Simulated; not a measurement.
# Bi4FeS7Se, PBE +U: a self-consistent calculation at fixed positions

Program: an electronic-structure code (development build), plane waves with its own PAW datasets. The cell is a crystal's, with a point defect. It was generated, and needn't be a real material.

## Input

Lengths are in Å, energies in eV and positions fractional. Keys for the starting density, mixing and convergence are left out.

```yaml
crystal:
  lattice:
    - [0.061632, 4.202511, 0.040478]
    - [6.652719, -2.002145, -0.217304]
    - [3.428729, -0.071211, -11.827296]
  atoms:
    - { symbol: Bi, position: [0.120545, 0.22302, 0.073715] }
    - { symbol: Bi, position: [0.926378, 0.769771, 0.915652] }
    - { symbol: Bi, position: [0.304287, 0.603864, 0.354251] }
    - { symbol: Bi, position: [0.70042, 0.306813, 0.674254] }
    - { symbol: Fe, position: [0.97304, 0.982031, 0.513145] }
    - { symbol: S, position: [0.953398, 0.929609, 0.306565] }
    - { symbol: S, position: [0.073598, 0.040094, 0.692381] }
    - { symbol: S, position: [0.26357, 0.534972, 0.831475] }
    - { symbol: S, position: [0.744091, 0.498448, 0.14225] }
    - { symbol: S, position: [0.318805, 0.708178, 0.560875] }
    - { symbol: S, position: [0.638455, 0.271933, 0.445325] }
    - { symbol: S, position: [0.456921, 0.970013, 0.026083] }
    - { symbol: Se, position: [0.445593, 0.918036, 0.725687] }
  symmetry: { detect: false, time_reversal: true }
kpoints:
  mp_grid: { grid: [5, 3, 2], shift: [0.0, 0.5, 0.5] }
magnetization:
  spin_polarized: true
scf:
  occupations: { method: cold, width: 0.1626 }
  lower_state_search: "off"
hamiltonian:
  pseudopotentials: { kind: paw }
  xc: pbe
  hubbard:
    projectors: all-electron-ortho-atomic
    sites: [{ species: Fe, l: d, u_eff: 5.51 }]
basis:
  ecutwfc: 420
```

## Result

- Free energy: -65846.2668 eV per cell, -5065.0974 eV per atom (its zero depends on the PAW datasets)
- Energy extrapolated to zero smearing: -65846.2734 eV per cell
- Valence electrons: 134
- k-points at the start of the run: 15
- Spin: collinear
- Total spin moment of the cell: about 4.0 μB

Electrons near each atom are the smooth valence density's integral over a sphere (radii in Å: Bi 1.40, Fe 1.40, S 1.32, Se 1.40). The spheres may overlap, only waves up to 11 Å⁻¹ are summed, and the values aren't ionic charges. The spin moments are the program's own, from other spheres that don't overlap.

| Atom | Electrons | Spin moment, μB |
|---|---|---|
| Bi 1 | 12.53 | 0.01 |
| Bi 2 | 12.61 | 0.00 |
| Bi 3 | 12.51 | 0.01 |
| Bi 4 | 12.76 | 0.01 |
| Fe 5 | 14.90 | 3.54 |
| S 6 | 5.14 | 0.01 |
| S 7 | 5.96 | 0.00 |
| S 8 | 5.20 | 0.00 |
| S 9 | 5.08 | 0.00 |
| S 10 | 5.20 | 0.02 |
| S 11 | 5.17 | 0.02 |
| S 12 | 5.17 | 0.00 |
| Se 13 | 15.74 | 0.00 |

Eigenvalues of the Hubbard occupation matrices (spin up; spin down):

- Fe 5 3d: 0.99 0.99 1.00 1.00 1.00; 0.02 0.03 0.07 0.16 0.99

Long-wave Fourier components of the smooth valence density, as its integral over the cell times exp(-iG·r), in electrons:

| h k l | d, Å | Re | Im |
|---|---|---|---|
| 0 0 1 | 11.719 | -10.7 | 18.5 |
| 0 1 1 | 6.488 | -10.7 | 15.3 |
| 0 1 0 | 6.362 | 18.7 | 7.48 |
| 0 0 2 | 5.860 | 4.63 | -6.40 |
| 0 1 2 | 5.173 | -20.6 | -14.5 |
| 0 1 -1 | 4.986 | -3.59 | -16.3 |
| 1 0 0 | 4.030 | 9.31 | -6.45 |
| 1 -1 0 | 3.949 | 0.66 | 1.75 |
| 0 0 3 | 3.906 | 12.8 | -16.3 |
| 0 1 3 | 3.906 | -21.2 | -7.42 |
| 1 0 1 | 3.905 | -2.11 | -11.3 |
| 1 -1 -1 | 3.879 | -4.75 | 10.9 |
| 0 1 -2 | 3.772 | 31.4 | 8.31 |
| 1 0 -1 | 3.724 | 9.99 | 6.69 |

This state isn't known to be the ground state.
